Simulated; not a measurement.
# Lu4Au2Sn6, r2SCAN: a self-consistent calculation at fixed positions

Program: an electronic-structure code (development build), plane waves with its own PAW datasets. The cell is a known structure type with other elements put in, at an estimated volume. It was generated, and needn't be a real material.

## Input

Lengths are in Å, energies in eV and positions fractional. Keys for the starting density, mixing and convergence are left out.

```yaml
crystal:
  lattice:
    - [-4.342775, 7.521502, 0.0]
    - [4.342775, 0.0, 4.557964]
    - [4.342775, 7.521502, 0.0]
  atoms:
    - { symbol: Lu, position: [0.24852, 0.49704, 0.75148] }
    - { symbol: Lu, position: [0.75148, 0.50296, 0.24852] }
    - { symbol: Lu, position: [0.25, 0.5, 0.25] }
    - { symbol: Lu, position: [0.75, 0.5, 0.75] }
    - { symbol: Au, position: [0.66662, 0.0, 0.66662] }
    - { symbol: Au, position: [0.33338, 0.0, 0.33338] }
    - { symbol: Sn, position: [0.1647, 0.0, 0.1647] }
    - { symbol: Sn, position: [0.8353, 0.0, 0.8353] }
    - { symbol: Sn, position: [0.83414, 0.0, 0.33054] }
    - { symbol: Sn, position: [0.16586, 0.0, 0.66946] }
    - { symbol: Sn, position: [0.66946, 0.0, 0.16586] }
    - { symbol: Sn, position: [0.33054, 0.0, 0.83414] }
kpoints:
  mp_grid: { grid: [3, 4, 3], shift: [0.0, 0.5, 0.0] }
magnetization:
  spin_polarized: false
scf:
  occupations: { method: gaussian, width: 0.0854 }
  lower_state_search: "off"
hamiltonian:
  pseudopotentials: { kind: paw }
  xc: r2scan
basis:
  ecutwfc: 500
```

## Result

- Free energy: -121534.5035 eV per cell, -10127.8753 eV per atom (its zero depends on the PAW datasets)
- Energy extrapolated to zero smearing: -121534.4960 eV per cell
- Valence electrons: 222
- k-points at the start of the run: 12
- Spin: not polarised

Electrons near each atom are the smooth valence density's integral over a sphere (radii in Å: Lu 1.40, Au 1.40, Sn 1.40). The spheres may overlap, only waves up to 11 Å⁻¹ are summed, and the values aren't ionic charges.

| Atom | Electrons |
|---|---|
| Lu 1 | 22.70 |
| Lu 2 | 22.70 |
| Lu 3 | 22.65 |
| Lu 4 | 22.65 |
| Au 5 | 18.11 |
| Au 6 | 18.11 |
| Sn 7 | 12.68 |
| Sn 8 | 12.68 |
| Sn 9 | 12.69 |
| Sn 10 | 12.69 |
| Sn 11 | 12.69 |
| Sn 12 | 12.69 |

Long-wave Fourier components of the smooth valence density, as its integral over the cell times exp(-iG·r), in electrons:

| h k l | d, Å | Re | Im |
|---|---|---|---|
| 1 0 1 | 7.521 | -3.78 | 0.00 |
| 0 0 1 | 5.802 | -3.65 | 0.00 |
| 0 1 1 | 5.802 | -3.66 | 0.00 |
| 1 0 0 | 5.802 | -3.65 | 0.00 |
| 1 -1 0 | 5.802 | -3.66 | 0.00 |
| 0 1 0 | 4.558 | 12.4 | 0.00 |
| 1 -1 -1 | 4.343 | 9.03 | 0.00 |
| 1 0 2 | 3.921 | 8.95 | 0.00 |
| 1 1 2 | 3.921 | 8.95 | 0.00 |
| 2 0 1 | 3.921 | 8.95 | 0.00 |
| 2 -1 1 | 3.921 | 8.95 | 0.00 |
| 1 -1 1 | 3.898 | -3.40 | 0.00 |
| 1 1 1 | 3.898 | -3.40 | 0.00 |
| 0 1 2 | 3.761 | 33.5 | 0.00 |

This state isn't known to be the ground state.
